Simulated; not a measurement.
# Dy2O2Cl2, r2SCANh: a self-consistent calculation at fixed positions

Program: an electronic-structure code (development build), plane waves with its own PAW datasets. The cell is a known structure type with other elements put in, at an estimated volume. It was generated, and needn't be a real material.

## Input

Lengths are in Å, energies in eV and positions fractional. Keys for the starting density, mixing and convergence are left out.

```yaml
crystal:
  lattice:
    - [3.960185, 0.0, 0.0]
    - [0.0, 3.960185, 0.0]
    - [0.0, 0.0, 6.693657]
  atoms:
    - { symbol: Dy, position: [0.0, 0.5, 0.18], spin: 5.0 }
    - { symbol: Dy, position: [0.5, 0.0, 0.82], spin: -5.0 }
    - { symbol: O, position: [0.0, 0.0, 0.0] }
    - { symbol: O, position: [0.5, 0.5, 0.0] }
    - { symbol: Cl, position: [0.0, 0.5, 0.64] }
    - { symbol: Cl, position: [0.5, 0.0, 0.36] }
kpoints:
  mp_grid: { grid: [3, 3, 2], shift: [0, 0, 0] }
magnetization:
  spin_polarized: true
scf:
  occupations: { method: cold, width: 0.0654 }
hamiltonian:
  pseudopotentials: { kind: paw }
  xc: r2scanh
basis:
  ecutwfc: 500
```

## Result

The hybrid ran on the mesh above. Its free energy and density were then corrected to a 5×5×3 mesh, by adding the change that an r2SCAN run showed between the two meshes.

- Free energy: -24552.2848 eV per cell, -4092.0475 eV per atom (its zero depends on the PAW datasets)
- Valence electrons: 66
- k-points at the start of the run: 6
- Spin: collinear
- Total spin moment of the cell: about 0.0 μB

Electrons near each atom are the smooth valence density's integral over a sphere (radii in Å: Dy 1.40, O 0.95, Cl 1.28). The spheres may overlap, only waves up to 11 Å⁻¹ are summed, and the values aren't ionic charges. The spin moments are the program's own, from other spheres that don't overlap.

| Atom | Electrons | Spin moment, μB |
|---|---|---|
| Dy 1 | 17.66 | 4.94 |
| Dy 2 | 17.66 | -4.94 |
| O 3 | 5.75 | 0.00 |
| O 4 | 5.75 | 0.00 |
| Cl 5 | 6.29 | 0.00 |
| Cl 6 | 6.29 | 0.00 |

Long-wave Fourier components of the smooth valence density, as its integral over the cell times exp(-iG·r), in electrons:

| h k l | d, Å | Re | Im |
|---|---|---|---|
| 0 0 1 | 6.694 | 18.8 | 0.00 |
| 0 1 1 | 3.408 | 0.00 | 18.1 |
| 0 1 -1 | 3.408 | 0.00 | -18.1 |
| 1 0 1 | 3.408 | 0.00 | -18.1 |
| 1 0 -1 | 3.408 | 0.00 | 18.1 |
| 0 0 2 | 3.347 | -8.71 | 0.00 |
| 1 1 0 | 2.800 | -21.4 | 0.00 |
| 1 -1 0 | 2.800 | -21.4 | 0.00 |
| 1 1 1 | 2.583 | 2.29 | 0.00 |
| 1 1 -1 | 2.583 | 2.29 | 0.00 |
| 1 -1 1 | 2.583 | 2.29 | 0.00 |
| 1 -1 -1 | 2.583 | 2.29 | 0.00 |
| 0 1 2 | 2.556 | 0.00 | 22.3 |
| 0 1 -2 | 2.556 | 0.00 | -22.3 |

This state isn't known to be the ground state. A hybrid can settle in a wrong state on a partly filled d or f shell, so these values are doubtful.
